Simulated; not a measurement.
# Lu2S4Na2, PBE: a self-consistent calculation at fixed positions

Program: an electronic-structure code (development build), plane waves with its own PAW datasets. The cell is strained, with displaced atoms. It was generated, and needn't be a real material.

## Input

Lengths are in Å, energies in eV and positions fractional. Keys for the starting density, mixing and convergence are left out.

```yaml
crystal:
  lattice:
    - [5.796616, 3.294955, 0.123068]
    - [-1.917698, 3.269827, -0.028002]
    - [0.120382, -2.165015, 6.483257]
  atoms:
    - { symbol: Lu, position: [0.969628, 0.988178, 0.97862] }
    - { symbol: Lu, position: [0.472841, 0.434692, 0.995979] }
    - { symbol: S, position: [0.140994, 0.381843, 0.742081] }
    - { symbol: S, position: [0.642164, 0.84617, 0.762886] }
    - { symbol: S, position: [0.358089, 0.099648, 0.240728] }
    - { symbol: S, position: [0.888924, 0.610576, 0.227185] }
    - { symbol: Na, position: [0.238643, 0.792573, 0.477793] }
    - { symbol: Na, position: [0.742185, 0.22916, 0.488321] }
kpoints:
  mp_grid: { grid: [3, 5, 3], shift: [0.0, 0.5, 0.0] }
magnetization:
  spin_polarized: false
scf:
  occupations: { method: fermi_dirac }
  lower_state_search: "off"
hamiltonian:
  pseudopotentials: { kind: paw }
  xc: pbe
basis:
  ecutwfc: 420
```

## Result

- Free energy: -36059.6437 eV per cell, -4507.4555 eV per atom (its zero depends on the PAW datasets)
- Energy extrapolated to zero smearing: -36059.6437 eV per cell
- Valence electrons: 92
- k-points at the start of the run: 23
- Spin: not polarised

Electrons near each atom are the smooth valence density's integral over a sphere (radii in Å: Lu 1.40, S 1.32, Na 1.40). The spheres may overlap, only waves up to 11 Å⁻¹ are summed, and the values aren't ionic charges.

| Atom | Electrons |
|---|---|
| Lu 1 | 22.98 |
| Lu 2 | 22.87 |
| S 3 | 5.44 |
| S 4 | 5.50 |
| S 5 | 5.46 |
| S 6 | 5.46 |
| Na 7 | 8.48 |
| Na 8 | 8.34 |

Long-wave Fourier components of the smooth valence density, as its integral over the cell times exp(-iG·r), in electrons:

| h k l | d, Å | Re | Im |
|---|---|---|---|
| 1 0 0 | 6.609 | 0.88 | -0.23 |
| 0 0 1 | 6.486 | 29.8 | 1.86 |
| 1 0 -1 | 4.972 | 1.16 | -0.62 |
| 1 0 1 | 4.348 | -1.95 | 2.56 |
| 0 1 -1 | 3.652 | -1.46 | -6.35 |
| 0 1 0 | 3.624 | 3.92 | -5.63 |
| 2 0 0 | 3.304 | 18.6 | 11.2 |
| 1 -1 0 | 3.250 | 22.2 | -3.97 |
| 0 0 2 | 3.243 | 36.5 | 7.54 |
| 1 1 -1 | 3.228 | 19.9 | 13.3 |
| 1 -1 1 | 3.166 | 35.6 | 4.93 |
| 2 0 -1 | 3.117 | 36.0 | 11.6 |
| 1 1 0 | 3.110 | 33.5 | 13.6 |
| 1 0 -2 | 3.078 | -0.64 | -2.02 |

This state isn't known to be the ground state.
